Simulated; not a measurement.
# Na2O2C2N2, PBE: a self-consistent calculation at fixed positions

Program: an electronic-structure code (development build), plane waves with its own PAW datasets. The cell is disordered. It was generated, and needn't be a real material.

## Input

Lengths are in Å, energies in eV and positions fractional. Keys for the starting density, mixing and convergence are left out.

```yaml
crystal:
  lattice:
    - [6.082927, 0.414084, -0.006552]
    - [-0.833153, 4.413137, -0.116829]
    - [0.48094, -0.323181, 4.67343]
  atoms:
    - { symbol: Na, position: [0.792342, 0.781791, 0.335581] }
    - { symbol: Na, position: [0.372932, 0.394055, 0.694328] }
    - { symbol: O, position: [0.443223, 0.874965, 0.075522] }
    - { symbol: O, position: [0.15441, 0.001078, 0.035867] }
    - { symbol: C, position: [0.230794, 0.848176, 0.438185] }
    - { symbol: C, position: [0.13773, 0.428322, 0.222723] }
    - { symbol: "N", position: [0.92494, 0.31292, 0.645285] }
    - { symbol: "N", position: [0.700899, 0.2506, 0.995169] }
kpoints:
  mp_grid: { grid: [3, 4, 4], shift: [0.0, 0.5, 0.0] }
magnetization:
  spin_polarized: false
scf:
  occupations: { method: fermi_dirac, width: 0.109 }
  lower_state_search: "off"
hamiltonian:
  pseudopotentials: { kind: paw }
  xc: pbe
basis:
  ecutwfc: 420
```

## Result

- Free energy: -5355.1702 eV per cell, -669.3963 eV per atom (its zero depends on the PAW datasets)
- Energy extrapolated to zero smearing: -5355.0326 eV per cell
- Valence electrons: 48
- k-points at the start of the run: 24
- Spin: not polarised

Electrons near each atom are the smooth valence density's integral over a sphere (radii in Å: Na 1.40, O 0.95, C 1.06, N 1.02). The spheres may overlap, only waves up to 11 Å⁻¹ are summed, and the values aren't ionic charges.

| Atom | Electrons |
|---|---|
| Na 1 | 8.19 |
| Na 2 | 8.22 |
| O 3 | 5.26 |
| O 4 | 5.24 |
| C 5 | 3.00 |
| C 6 | 2.99 |
| N 7 | 4.19 |
| N 8 | 4.16 |

Long-wave Fourier components of the smooth valence density, as its integral over the cell times exp(-iG·r), in electrons:

| h k l | d, Å | Re | Im |
|---|---|---|---|
| 1 0 0 | 6.033 | -0.20 | -4.11 |
| 0 0 1 | 4.663 | 2.72 | -3.60 |
| 0 1 0 | 4.438 | 1.87 | -0.47 |
| 1 0 1 | 3.849 | 0.74 | -6.53 |
| 1 -1 0 | 3.776 | 3.47 | 0.59 |
| 1 0 -1 | 3.548 | -8.64 | 1.39 |
| 1 1 0 | 3.403 | -1.22 | -0.66 |
| 0 1 -1 | 3.392 | -6.11 | 5.68 |
| 1 -1 1 | 3.158 | -8.25 | -1.69 |
| 0 1 1 | 3.062 | 20.4 | -10.4 |
| 2 0 0 | 3.016 | -7.24 | 7.05 |
| 1 1 -1 | 2.790 | 7.47 | -13.8 |
| 1 -1 -1 | 2.753 | -5.36 | -3.17 |
| 1 1 1 | 2.709 | 1.05 | 0.59 |

This state isn't known to be the ground state.
